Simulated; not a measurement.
# O4CaGeLi2, r2SCAN: a self-consistent calculation at fixed positions

Program: an electronic-structure code (development build), plane waves with its own PAW datasets. The cell matches entry 1529969 of the Crystallography Open Database, at 1.034 times its volume per atom.

## Input

Lengths are in Å, energies in eV and positions fractional. Keys for the starting density, mixing and convergence are left out.

```yaml
crystal:
  lattice:
    - [-2.599191, 2.599191, 3.334306]
    - [2.599191, -2.599191, 3.334306]
    - [2.599191, 2.599191, -3.334306]
  atoms:
    - { symbol: O, position: [0.348, 0.348, 0.398] }
    - { symbol: O, position: [0.652, 0.05, 0.0] }
    - { symbol: O, position: [0.95, 0.95, 0.602] }
    - { symbol: O, position: [0.05, 0.652, 0.0] }
    - { symbol: Ca, position: [0.5, 0.5, 0.0] }
    - { symbol: Ge, position: [0.0, 0.0, 0.0] }
    - { symbol: Li, position: [0.75, 0.25, 0.5] }
    - { symbol: Li, position: [0.25, 0.75, 0.5] }
kpoints:
  mp_grid: { grid: [5, 5, 5], shift: [0.5, 0.5, 0.5] }
magnetization:
  spin_polarized: false
scf:
  occupations: { method: fermi_dirac }
  lower_state_search: "off"
hamiltonian:
  pseudopotentials: { kind: paw }
  xc: r2scan
basis:
  ecutwfc: 500
```

## Result

- Free energy: -8818.3319 eV per cell, -1102.2915 eV per atom (its zero depends on the PAW datasets)
- Energy extrapolated to zero smearing: -8818.3319 eV per cell
- Valence electrons: 54
- k-points at the start of the run: 18
- Spin: not polarised

Electrons near each atom are the smooth valence density's integral over a sphere (radii in Å: O 0.95, Ca 1.40, Ge 1.40, Li 1.40). The spheres may overlap, only waves up to 11 Å⁻¹ are summed, and the values aren't ionic charges.

| Atom | Electrons |
|---|---|
| O 1 | 5.78 |
| O 2 | 5.78 |
| O 3 | 5.78 |
| O 4 | 5.78 |
| Ca 5 | 8.44 |
| Ge 6 | 14.94 |
| Li 7 | 3.57 |
| Li 8 | 3.57 |

Long-wave Fourier components of the smooth valence density, as its integral over the cell times exp(-iG·r), in electrons:

| h k l | d, Å | Re | Im |
|---|---|---|---|
| 0 1 0 | 4.100 | 7.93 | 0.00 |
| 0 1 -1 | 4.100 | 7.93 | 0.00 |
| 1 0 0 | 4.100 | 7.93 | 0.00 |
| 1 0 -1 | 4.100 | 7.93 | 0.00 |
| 0 0 1 | 3.676 | 14.8 | 0.00 |
| 1 -1 0 | 3.676 | 14.8 | 0.00 |
| 1 1 -1 | 3.334 | 6.28 | 0.00 |
| 1 -1 1 | 2.599 | 3.97 | 0.00 |
| 1 -1 -1 | 2.599 | 3.97 | 0.00 |
| 0 2 -1 | 2.470 | 16.1 | -13.6 |
| 1 1 0 | 2.470 | 16.1 | 13.6 |
| 1 1 -2 | 2.470 | 16.1 | 13.6 |
| 2 0 -1 | 2.470 | 16.1 | -13.6 |
| 0 1 1 | 2.195 | 1.69 | 6.34 |

This state isn't known to be the ground state.
